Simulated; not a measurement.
# KTbS2, PBE: a self-consistent calculation at fixed positions

Program: an electronic-structure code (development build), plane waves with its own PAW datasets. The cell is strained, with displaced atoms. It was generated, and needn't be a real material.

## Input

Lengths are in Å, energies in eV and positions fractional. Keys for the starting density, mixing and convergence are left out.

```yaml
crystal:
  lattice:
    - [4.078892, 0.002018, -0.006802]
    - [-2.037698, 3.631242, 0.03561]
    - [-2.051109, 1.276693, 7.362638]
  atoms:
    - { symbol: K, position: [0.009107, 0.98886, 0.991348] }
    - { symbol: Tb, position: [0.531114, 0.552974, 0.493946], spin: 6, spin_axis: [1.0, 0.0, 0.0] }
    - { symbol: S, position: [0.247931, 0.750863, 0.69993] }
    - { symbol: S, position: [0.7759, 0.270135, 0.299946] }
kpoints:
  mp_grid: { grid: [5, 5, 3], shift: [0.5, 0.5, 0.5] }
magnetization:
  noncollinear: true
  spin_orbit: false
  spin_spiral: { q: [0.5, 0.0, 0.0] }
scf:
  occupations: { method: fermi_dirac }
hamiltonian:
  pseudopotentials: { kind: paw }
  xc: pbe
basis:
  ecutwfc: 420
```

## Result

- Free energy: -13293.0831 eV per cell, -3323.2708 eV per atom (its zero depends on the PAW datasets)
- Energy extrapolated to zero smearing: -13293.0322 eV per cell
- Valence electrons: 40
- k-points at the start of the run: 38
- Spin: spinor wavefunctions

Electrons near each atom are the smooth valence density's integral over a sphere (radii in Å: K 1.40, Tb 1.40, S 1.32). The spheres may overlap, only waves up to 11 Å⁻¹ are summed, and the values aren't ionic charges. The spin moments are the program's own, under a smooth weight round each atom that overlaps its neighbours', so an atom can show some of a neighbour's spin and they needn't add up to the total. Each is in the spiral's frame at its atom.

| Atom | Electrons | Spin moment (x, y, z), μB |
|---|---|---|
| K 1 | 7.85 | 0.00, 0.00, 0.00 |
| Tb 2 | 16.68 | 5.67, 0.00, 0.00 |
| S 3 | 5.37 | 0.01, 0.01, 0.00 |
| S 4 | 5.37 | 0.01, -0.01, 0.00 |

Long-wave Fourier components of the smooth valence density, as its integral over the cell times exp(-iG·r), in electrons:

| h k l | d, Å | Re | Im |
|---|---|---|---|
| 0 0 1 | 7.348 | -12.5 | -0.21 |
| 0 0 2 | 3.674 | 13.2 | 1.64 |
| 0 1 0 | 3.573 | -6.85 | 4.66 |
| 1 -1 -1 | 3.516 | -5.10 | -2.33 |
| 1 0 0 | 3.516 | -6.20 | 2.12 |
| 0 1 1 | 3.468 | 11.5 | -2.60 |
| 1 0 -1 | 3.380 | 11.4 | -3.05 |
| 1 -1 0 | 3.372 | 11.4 | 1.07 |
| 0 1 -1 | 3.008 | 21.1 | -4.44 |
| 1 -1 -2 | 3.003 | 20.9 | -0.53 |
| 1 0 1 | 2.997 | 21.4 | -2.19 |
| 0 1 2 | 2.828 | -2.87 | 3.47 |
| 1 0 -2 | 2.761 | -3.43 | 1.96 |
| 1 -1 1 | 2.752 | -4.42 | -2.25 |

This state isn't known to be the ground state. An open f shell has many self-consistent states, and a run often ends in a higher one.
